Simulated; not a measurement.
# NdLa3, revPBE: a self-consistent calculation at fixed positions

Program: an electronic-structure code (development build), plane waves with its own PAW datasets. The cell is a known structure type with other elements put in, at an estimated volume. It was generated, and needn't be a real material.

## Input

Lengths are in Å, energies in eV and positions fractional. Keys for the starting density, mixing and convergence are left out.

```yaml
crystal:
  lattice:
    - [0.0, 4.34384, 4.34384]
    - [4.34384, 0.0, 4.34384]
    - [4.34384, 4.34384, 0.0]
  atoms:
    - { symbol: Nd, position: [0.0, 0.0, 0.0] }
    - { symbol: La, position: [0.5, 0.5, 0.5] }
    - { symbol: La, position: [0.25, 0.25, 0.25] }
    - { symbol: La, position: [0.75, 0.75, 0.75] }
kpoints:
  mp_grid: { grid: [4, 4, 4], shift: [0.0, 0.0, 0.0] }
magnetization:
  spin_polarized: false
scf:
  occupations: { method: fermi_dirac, width: 0.046 }
  lower_state_search: "off"
hamiltonian:
  pseudopotentials: { kind: paw }
  xc: revpbe
basis:
  ecutwfc: 420
```

## Result

- Free energy: -26106.5749 eV per cell, -6526.6437 eV per atom (its zero depends on the PAW datasets)
- Energy extrapolated to zero smearing: -26106.4570 eV per cell
- Valence electrons: 47
- k-points at the start of the run: 8
- Spin: not polarised

Electrons near each atom are the smooth valence density's integral over a sphere (radii in Å: Nd 1.40, La 1.40). The spheres may overlap, only waves up to 11 Å⁻¹ are summed, and the values aren't ionic charges.

| Atom | Electrons |
|---|---|
| Nd 1 | 11.49 |
| La 2 | 8.20 |
| La 3 | 8.20 |
| La 4 | 8.20 |

Long-wave Fourier components of the smooth valence density, as its integral over the cell times exp(-iG·r), in electrons:

| h k l | d, Å | Re | Im |
|---|---|---|---|
| 0 0 1 | 5.016 | 2.92 | 0.00 |
| 0 1 0 | 5.016 | 2.92 | 0.00 |
| 1 0 0 | 5.016 | 2.92 | 0.00 |
| 1 1 1 | 5.016 | 2.92 | 0.00 |
| 0 1 1 | 4.344 | 2.89 | 0.00 |
| 1 0 1 | 4.344 | 2.89 | 0.00 |
| 1 1 0 | 4.344 | 2.89 | 0.00 |
| 1 2 1 | 3.072 | 18.9 | 0.00 |
| 2 1 1 | 3.072 | 18.9 | 0.00 |
| 0 1 -1 | 3.072 | 18.9 | 0.00 |
| 1 0 -1 | 3.072 | 18.9 | 0.00 |
| 1 1 2 | 3.072 | 18.9 | 0.00 |
| 1 -1 0 | 3.072 | 18.9 | 0.00 |
| 0 1 2 | 2.619 | 2.39 | 0.00 |

This state isn't known to be the ground state.
